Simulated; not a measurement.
# Cu9N3, a composed functional +U: a self-consistent calculation at fixed positions

Program: an electronic-structure code (development build), plane waves with its own PAW datasets. The cell is a slab in vacuum. It was generated, and needn't be a real material.

## Input

Lengths are in Å, energies in eV and positions fractional. Keys for the starting density, mixing and convergence are left out.

```yaml
crystal:
  lattice:
    - [8.336505, 0.0, 0.0]
    - [0.135308, -3.945575, 0.0]
    - [0.0, 0.0, 21.16820553]
  atoms:
    - { symbol: Cu, position: [0.682751, 0.016602, 0.44934126], spin: 1.0 }
    - { symbol: Cu, position: [0.289759, 0.994028, 0.52465659], spin: -1.0 }
    - { symbol: Cu, position: [0.896702, 0.003102, 0.59845439], spin: 1.0 }
    - { symbol: Cu, position: [0.906656, 0.503823, 0.41078179], spin: -1.0 }
    - { symbol: Cu, position: [0.497831, 0.488414, 0.48704024], spin: 1.0 }
    - { symbol: Cu, position: [0.108297, 0.48729, 0.55782601], spin: -1.0 }
    - { symbol: Cu, position: [0.383247, 0.001474, 0.40154561], spin: 1.0 }
    - { symbol: Cu, position: [0.998759, 0.992716, 0.48714928], spin: -1.0 }
    - { symbol: Cu, position: [0.615623, 0.964694, 0.56539233], spin: 1.0 }
    - { symbol: "N", position: [0.91233, 0.962175, 0.40638936] }
    - { symbol: "N", position: [0.493923, 0.96773, 0.47987522] }
    - { symbol: "N", position: [0.107485, 0.984949, 0.56148439] }
kpoints:
  mp_grid: { grid: [2, 5, 1], shift: [0.5, 0.5, 0.0] }
magnetization:
  spin_polarized: true
scf:
  occupations: { method: fermi_dirac }
hamiltonian:
  pseudopotentials: { kind: paw }
  xc:
    exchange: { pbe: { weight: 1.0, kappa: 0.886, mu: 0.2783 } }
    correlation: pbe
  hubbard: { projectors: atomic, sites: [{ species: Cu, l: d, u_eff: 1.61 }] }
efield:
  axis: 3
  dipole_correction: true
basis:
  ecutwfc: 420
```

## Result

- Free energy: -61006.8990 eV per cell, -5083.9083 eV per atom (its zero depends on the PAW datasets)
- Energy extrapolated to zero smearing: -61006.8041 eV per cell
- Valence electrons: 186
- k-points at the start of the run: 5
- Spin: collinear, with every site's spin moment under 0.01 μB

Electrons near each atom are the smooth valence density's integral over a sphere (radii in Å: Cu 1.40, N 1.02). The spheres may overlap, only waves up to 11 Å⁻¹ are summed, and the values aren't ionic charges.

| Atom | Electrons |
|---|---|
| Cu 1 | 19.13 |
| Cu 2 | 19.36 |
| Cu 3 | 18.47 |
| Cu 4 | 18.70 |
| Cu 5 | 18.74 |
| Cu 6 | 18.73 |
| Cu 7 | 18.34 |
| Cu 8 | 19.32 |
| Cu 9 | 18.32 |
| N 10 | 4.79 |
| N 11 | 5.11 |
| N 12 | 5.13 |

Long-wave Fourier components of the smooth valence density, as its integral over the cell times exp(-iG·r), in electrons:

| h k l | d, Å | Re | Im |
|---|---|---|---|
| 0 0 1 | 21.168 | -169 | -3.34 |
| 0 0 2 | 10.584 | 126 | 4.44 |
| 1 0 0 | 8.332 | 7.92 | 7.88 |
| 1 0 1 | 7.753 | -3.39 | 3.63 |
| 1 0 -1 | 7.753 | -6.71 | -14.4 |
| 0 0 3 | 7.056 | -68.8 | -2.26 |
| 1 0 2 | 6.547 | -7.84 | -16.1 |
| 1 0 -2 | 6.547 | 3.08 | 13.7 |
| 1 0 3 | 5.385 | 23.6 | 25.7 |
| 1 0 -3 | 5.385 | -0.92 | -6.24 |
| 0 0 4 | 5.292 | 15.6 | -2.50 |
| 1 0 4 | 4.467 | -39.6 | -30.0 |
| 1 0 -4 | 4.467 | 2.79 | -4.96 |
| 0 0 5 | 4.234 | 20.5 | 7.71 |

This state isn't known to be the ground state.
